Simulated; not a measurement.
# O6Sr2ReDy, PBE: a self-consistent calculation at fixed positions

Program: an electronic-structure code (development build), plane waves with its own PAW datasets. The cell is a slab in vacuum. It was generated, and needn't be a real material.

## Input

Lengths are in Å, energies in eV and positions fractional. Keys for the starting density, mixing and convergence are left out.

```yaml
crystal:
  lattice:
    - [5.834043, 0.0, 0.0]
    - [-2.888531, 5.132538, 0.0]
    - [0.0, 0.0, 17.048194]
  atoms:
    - { symbol: O, position: [0.365559, 0.100778, 0.10883] }
    - { symbol: O, position: [0.013475, 0.917295, 0.247611] }
    - { symbol: O, position: [0.024442, 0.428732, 0.244421] }
    - { symbol: O, position: [0.376491, 0.613115, 0.107008] }
    - { symbol: O, position: [0.519809, 0.91732, 0.249197] }
    - { symbol: O, position: [0.872828, 0.602826, 0.105815] }
    - { symbol: Sr, position: [0.507381, 0.433299, 0.245605] }
    - { symbol: Sr, position: [0.865904, 0.109125, 0.105259] }
    - { symbol: Re, position: [0.18997, 0.75506, 0.178174] }
    - { symbol: Dy, position: [0.532192, 0.446298, 0.036409] }
kpoints:
  mp_grid: { grid: [4, 4, 1], shift: [0.5, 0.0, 0.0] }
magnetization:
  spin_polarized: false
scf:
  occupations: { method: fermi_dirac }
  lower_state_search: "off"
hamiltonian:
  pseudopotentials: { kind: paw }
  xc: pbe
basis:
  ecutwfc: 420
```

## Result

- Free energy: -31967.0182 eV per cell, -3196.7018 eV per atom (its zero depends on the PAW datasets)
- Energy extrapolated to zero smearing: -31966.5706 eV per cell
- Valence electrons: 91
- k-points at the start of the run: 8
- Spin: not polarised

Electrons near each atom are the smooth valence density's integral over a sphere (radii in Å: O 0.95, Sr 1.40, Re 1.40, Dy 1.40). The spheres may overlap, only waves up to 11 Å⁻¹ are summed, and the values aren't ionic charges.

| Atom | Electrons |
|---|---|
| O 1 | 5.63 |
| O 2 | 5.48 |
| O 3 | 5.52 |
| O 4 | 5.70 |
| O 5 | 5.49 |
| O 6 | 5.68 |
| Sr 7 | 7.90 |
| Sr 8 | 7.93 |
| Re 9 | 13.64 |
| Dy 10 | 18.33 |

Long-wave Fourier components of the smooth valence density, as the integral over the cell of the density times exp(-iG·r), in electrons:

| h k l | d, Å | Re | Im |
|---|---|---|---|
| 0 0 1 | 17.048 | 47.6 | -62.4 |
| 0 0 2 | 8.524 | -12.3 | -45.7 |
| 0 0 3 | 5.683 | -10.7 | -6.00 |
| 0 1 0 | 5.133 | -15.5 | 5.62 |
| 1 0 0 | 5.084 | -12.3 | -6.57 |
| 1 -1 0 | 5.060 | 4.78 | -11.3 |
| 0 1 1 | 4.915 | -5.34 | 3.01 |
| 0 1 -1 | 4.915 | -23.0 | -4.98 |
| 1 0 1 | 4.872 | -21.4 | 0.27 |
| 1 0 -1 | 4.872 | -4.52 | -1.32 |
| 1 -1 1 | 4.851 | 3.88 | -4.25 |
| 1 -1 -1 | 4.851 | 13.6 | -13.7 |
| 0 1 2 | 4.397 | -6.63 | -5.78 |
| 0 1 -2 | 4.397 | -17.2 | -17.6 |

This state isn't known to be the ground state. Spin polarisation was switched off, and a magnetic state may lie much lower.
